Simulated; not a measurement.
# Sc2TeB6, a composed functional: a self-consistent calculation at fixed positions

Program: an electronic-structure code (development build), plane waves with its own PAW datasets. The cell is a known structure type with other elements put in, at an estimated volume. It was generated, and needn't be a real material.

## Input

Lengths are in Å, energies in eV and positions fractional. Keys for the starting density, mixing and convergence are left out.

```yaml
crystal:
  lattice:
    - [0.0, 3.865352, 3.865352]
    - [3.865352, 0.0, 3.865352]
    - [3.865352, 3.865352, 0.0]
  atoms:
    - { symbol: Sc, position: [0.25, 0.25, 0.25] }
    - { symbol: Sc, position: [0.75, 0.75, 0.75] }
    - { symbol: Te, position: [0.0, 0.0, 0.0] }
    - { symbol: B, position: [0.7532, 0.2468, 0.2468] }
    - { symbol: B, position: [0.2468, 0.7532, 0.2468] }
    - { symbol: B, position: [0.2468, 0.7532, 0.7532] }
    - { symbol: B, position: [0.7532, 0.2468, 0.7532] }
    - { symbol: B, position: [0.2468, 0.2468, 0.7532] }
    - { symbol: B, position: [0.7532, 0.7532, 0.2468] }
kpoints:
  mp_grid: { grid: [4, 4, 4], shift: [0.0, 0.0, 0.0] }
magnetization:
  spin_polarized: false
scf:
  occupations: { method: fermi_dirac }
  lower_state_search: "off"
hamiltonian:
  pseudopotentials: { kind: paw }
  xc: { exchange: { rpw86: 0.12, rpbe: 0.88 }, correlation: lda }
basis:
  ecutwfc: 420
```

## Result

- Free energy: -12327.1181 eV per cell, -1369.6798 eV per atom (its zero depends on the PAW datasets)
- Energy extrapolated to zero smearing: -12327.0271 eV per cell
- Valence electrons: 56
- k-points at the start of the run: 8
- Spin: not polarised

Electrons near each atom are the smooth valence density's integral over a sphere (radii in Å: Sc 1.40, Te 1.40, B 1.15). The spheres may overlap, only waves up to 11 Å⁻¹ are summed, and the values aren't ionic charges.

| Atom | Electrons |
|---|---|
| Sc 1 | 9.51 |
| Sc 2 | 9.51 |
| Te 3 | 15.95 |
| B 4 | 2.82 |
| B 5 | 2.82 |
| B 6 | 2.82 |
| B 7 | 2.82 |
| B 8 | 2.82 |
| B 9 | 2.82 |

Long-wave Fourier components of the smooth valence density, as its integral over the cell times exp(-iG·r), in electrons:

| h k l | d, Å | Re | Im |
|---|---|---|---|
| 0 1 0 | 4.463 | 12.4 | 0.00 |
| 1 0 0 | 4.463 | 12.4 | 0.00 |
| 1 1 1 | 4.463 | 12.4 | 0.00 |
| 0 0 1 | 4.463 | 12.4 | 0.00 |
| 1 1 0 | 3.865 | -0.21 | 0.00 |
| 0 1 1 | 3.865 | -0.21 | 0.00 |
| 1 0 1 | 3.865 | -0.21 | 0.00 |
| 1 -1 0 | 2.733 | 17.8 | 0.00 |
| 0 1 -1 | 2.733 | 17.8 | 0.00 |
| 1 0 -1 | 2.733 | 17.8 | 0.00 |
| 1 2 1 | 2.733 | 17.8 | 0.00 |
| 2 1 1 | 2.733 | 17.8 | 0.00 |
| 1 1 2 | 2.733 | 17.8 | 0.00 |
| 0 2 1 | 2.331 | 7.27 | 0.00 |

This state isn't known to be the ground state.
